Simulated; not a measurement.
# Mo2Co6, r2SCAN: a self-consistent calculation at fixed positions

Program: an electronic-structure code (development build), plane waves with its own PAW datasets. The cell is strained, with displaced atoms. It was generated, and needn't be a real material.

## Input

Lengths are in Å, energies in eV and positions fractional. Keys for the starting density, mixing and convergence are left out.

```yaml
crystal:
  lattice:
    - [5.099837, -0.055196, -0.018725]
    - [-2.597719, 4.689462, -0.041328]
    - [-0.015027, -0.046973, 4.15792]
  atoms:
    - { symbol: Mo, position: [0.345107, 0.669155, 0.27499] }
    - { symbol: Mo, position: [0.711627, 0.36911, 0.777072] }
    - { symbol: Co, position: [0.866471, 0.692639, 0.239371] }
    - { symbol: Co, position: [0.209182, 0.85723, 0.70351] }
    - { symbol: Co, position: [0.310409, 0.128299, 0.209159] }
    - { symbol: Co, position: [0.181351, 0.324617, 0.780446] }
    - { symbol: Co, position: [0.878073, 0.187379, 0.225961] }
    - { symbol: Co, position: [0.701777, 0.867493, 0.766315] }
kpoints:
  mp_grid: { grid: [4, 4, 4], shift: [0.0, 0.5, 0.5] }
magnetization:
  spin_polarized: false
scf:
  occupations: { method: fermi_dirac }
  lower_state_search: "off"
hamiltonian:
  pseudopotentials: { kind: paw }
  xc: r2scan
basis:
  ecutwfc: 500
```

## Result

- Free energy: -40721.5359 eV per cell, -5090.1920 eV per atom (its zero depends on the PAW datasets)
- Energy extrapolated to zero smearing: -40721.3895 eV per cell
- Valence electrons: 130
- k-points at the start of the run: 32
- Spin: not polarised

Electrons near each atom are the smooth valence density's integral over a sphere (radii in Å: Mo 1.40, Co 1.39). The spheres may overlap, only waves up to 11 Å⁻¹ are summed, and the values aren't ionic charges.

| Atom | Electrons |
|---|---|
| Mo 1 | 12.79 |
| Mo 2 | 12.71 |
| Co 3 | 17.10 |
| Co 4 | 17.14 |
| Co 5 | 17.04 |
| Co 6 | 17.07 |
| Co 7 | 17.10 |
| Co 8 | 16.95 |

Long-wave Fourier components of the smooth valence density, as its integral over the cell times exp(-iG·r), in electrons:

| h k l | d, Å | Re | Im |
|---|---|---|---|
| 0 1 0 | 4.660 | 10.8 | 0.32 |
| 1 -1 0 | 4.514 | 4.80 | 0.29 |
| 1 0 0 | 4.434 | 12.1 | -4.56 |
| 0 0 1 | 4.157 | 7.00 | -0.31 |
| 0 1 -1 | 3.137 | 3.74 | -9.75 |
| 0 1 1 | 3.068 | -4.16 | -9.37 |
| 1 -1 1 | 3.064 | -3.20 | 1.62 |
| 1 0 -1 | 3.059 | -3.13 | 9.88 |
| 1 -1 -1 | 3.052 | 13.7 | 2.09 |
| 1 0 1 | 3.007 | 4.85 | -2.12 |
| 1 -2 0 | 2.678 | -10.9 | 0.20 |
| 1 1 0 | 2.628 | -10.4 | -8.01 |
| 2 -1 0 | 2.549 | -9.27 | 2.64 |
| 0 2 0 | 2.330 | -29.3 | 5.25 |

This state isn't known to be the ground state.
